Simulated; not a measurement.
# Sr2Mo2O8, a composed functional: a self-consistent calculation at fixed positions

Program: an electronic-structure code (development build), plane waves with its own PAW datasets. The cell is strained, with displaced atoms. It was generated, and needn't be a real material.

## Input

Lengths are in Å, energies in eV and positions fractional. Keys for the starting density, mixing and convergence are left out.

```yaml
crystal:
  lattice:
    - [-0.034226, 5.356596, 0.01062]
    - [5.36646, -0.034226, -0.101198]
    - [2.77897, 2.649342, -5.924548]
  atoms:
    - { symbol: Sr, position: [0.870583, 0.628003, 0.749038] }
    - { symbol: Sr, position: [0.131041, 0.382675, 0.251371] }
    - { symbol: Mo, position: [0.364058, 0.123654, 0.751816] }
    - { symbol: Mo, position: [0.626103, 0.881717, 0.248881] }
    - { symbol: O, position: [0.158178, 0.277095, 0.919662] }
    - { symbol: O, position: [0.782567, 0.925455, 0.41653] }
    - { symbol: O, position: [0.426696, 0.801011, 0.91365] }
    - { symbol: O, position: [0.315495, 0.66811, 0.406658] }
    - { symbol: O, position: [0.84271, 0.720607, 0.089934] }
    - { symbol: O, position: [0.211923, 0.070786, 0.592343] }
    - { symbol: O, position: [0.571467, 0.200178, 0.085126] }
    - { symbol: O, position: [0.683698, 0.346603, 0.587979] }
kpoints:
  mp_grid: { grid: [4, 4, 3], shift: [0.5, 0.0, 0.0] }
magnetization:
  spin_polarized: false
scf:
  occupations: { method: fermi_dirac }
  lower_state_search: "off"
hamiltonian:
  pseudopotentials: { kind: paw }
  xc: { exchange: slater, correlation: pbe }
basis:
  ecutwfc: 420
```

## Result

- Free energy: -20784.0809 eV per cell, -1732.0067 eV per atom (its zero depends on the PAW datasets)
- Energy extrapolated to zero smearing: -20784.0809 eV per cell
- Valence electrons: 96
- k-points at the start of the run: 24
- Spin: not polarised

Electrons near each atom are the smooth valence density's integral over a sphere (radii in Å: Sr 1.40, Mo 1.40, O 0.95). The spheres may overlap, only waves up to 11 Å⁻¹ are summed, and the values aren't ionic charges.

| Atom | Electrons |
|---|---|
| Sr 1 | 8.08 |
| Sr 2 | 8.08 |
| Mo 3 | 14.70 |
| Mo 4 | 14.79 |
| O 5 | 5.68 |
| O 6 | 5.71 |
| O 7 | 5.71 |
| O 8 | 5.78 |
| O 9 | 5.67 |
| O 10 | 5.76 |
| O 11 | 5.74 |
| O 12 | 5.71 |

Long-wave Fourier components of the smooth valence density, as its integral over the cell times exp(-iG·r), in electrons:

| h k l | d, Å | Re | Im |
|---|---|---|---|
| 0 0 1 | 5.876 | 0.42 | -0.15 |
| 0 1 1 | 4.951 | 10.5 | -0.22 |
| 1 0 0 | 4.881 | -10.5 | -0.49 |
| 1 0 1 | 4.867 | 10.7 | 0.01 |
| 0 1 0 | 4.811 | 10.7 | 0.45 |
| 1 -1 0 | 3.814 | 1.44 | -0.37 |
| 1 1 1 | 3.766 | 1.50 | 0.39 |
| 1 -1 -1 | 3.243 | -27.8 | -1.22 |
| 0 1 2 | 3.222 | -12.4 | -0.32 |
| 1 1 2 | 3.206 | 27.3 | 0.09 |
| 1 0 -1 | 3.167 | -12.1 | -0.83 |
| 1 -1 1 | 3.157 | 26.4 | 1.33 |
| 1 0 2 | 3.156 | 12.1 | 0.27 |
| 1 1 0 | 3.137 | -25.6 | -0.33 |

This state isn't known to be the ground state.
